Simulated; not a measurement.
# Nb4Ir4Mo4, r2SCAN: a self-consistent calculation at fixed positions

Program: an electronic-structure code (development build), plane waves with its own PAW datasets. The cell is disordered. It was generated, and needn't be a real material.

## Input

Lengths are in Å, energies in eV and positions fractional. Keys for the starting density, mixing and convergence are left out.

```yaml
crystal:
  lattice:
    - [5.528913, -0.922146, 0.323263]
    - [0.066832, 6.486637, -0.338998]
    - [-0.109394, -1.297705, 5.044132]
  atoms:
    - { symbol: Nb, position: [0.777563, 0.115314, 0.667838] }
    - { symbol: Nb, position: [0.187971, 0.704385, 0.510039] }
    - { symbol: Nb, position: [0.999791, 0.943885, 0.95299] }
    - { symbol: Nb, position: [0.892935, 0.529935, 0.816855] }
    - { symbol: Ir, position: [0.572419, 0.363759, 0.068588] }
    - { symbol: Ir, position: [0.238344, 0.032952, 0.358809] }
    - { symbol: Ir, position: [0.686583, 0.81041, 0.252974] }
    - { symbol: Ir, position: [0.286916, 0.681491, 0.032143] }
    - { symbol: Mo, position: [0.598537, 0.750146, 0.710758] }
    - { symbol: Mo, position: [0.005875, 0.307268, 0.317568] }
    - { symbol: Mo, position: [0.528733, 0.350864, 0.524557] }
    - { symbol: Mo, position: [0.195313, 0.287722, 0.845612] }
kpoints:
  mp_grid: { grid: [3, 3, 4], shift: [0.0, 0.0, 0.5] }
magnetization:
  spin_polarized: false
scf:
  occupations: { method: fermi_dirac }
  lower_state_search: "off"
hamiltonian:
  pseudopotentials: { kind: paw }
  xc: r2scan
basis:
  ecutwfc: 500
```

## Result

- Free energy: -85907.5704 eV per cell, -7158.9642 eV per atom (its zero depends on the PAW datasets)
- Energy extrapolated to zero smearing: -85907.4085 eV per cell
- Valence electrons: 176
- k-points at the start of the run: 18
- Spin: not polarised

Electrons near each atom are the smooth valence density's integral over a sphere (radii in Å: Nb 1.40, Ir 1.40, Mo 1.40). The spheres may overlap, only waves up to 11 Å⁻¹ are summed, and the values aren't ionic charges.

| Atom | Electrons |
|---|---|
| Nb 1 | 12.24 |
| Nb 2 | 12.00 |
| Nb 3 | 12.32 |
| Nb 4 | 12.48 |
| Ir 5 | 16.51 |
| Ir 6 | 16.71 |
| Ir 7 | 16.43 |
| Ir 8 | 16.86 |
| Mo 9 | 13.49 |
| Mo 10 | 13.20 |
| Mo 11 | 13.51 |
| Mo 12 | 13.59 |

Long-wave Fourier components of the smooth valence density, as its integral over the cell times exp(-iG·r), in electrons:

| h k l | d, Å | Re | Im |
|---|---|---|---|
| 0 1 0 | 6.136 | -5.40 | 1.51 |
| 1 0 0 | 5.543 | -1.41 | -3.97 |
| 0 0 1 | 4.968 | 3.89 | -0.04 |
| 0 1 -1 | 4.568 | -12.7 | 16.1 |
| 1 -1 0 | 4.436 | 10.5 | 3.43 |
| 1 1 0 | 3.852 | 11.4 | -6.53 |
| 1 -1 1 | 3.781 | 1.84 | -1.03 |
| 1 0 1 | 3.757 | -5.59 | 2.82 |
| 1 0 -1 | 3.644 | 11.1 | -5.43 |
| 0 1 1 | 3.405 | -8.51 | -3.15 |
| 1 1 -1 | 3.315 | 16.5 | 6.22 |
| 0 2 0 | 3.068 | -22.7 | 12.9 |
| 0 2 -1 | 3.037 | -11.9 | 5.50 |
| 1 -1 -1 | 2.978 | 10.4 | 3.36 |

This state isn't known to be the ground state.
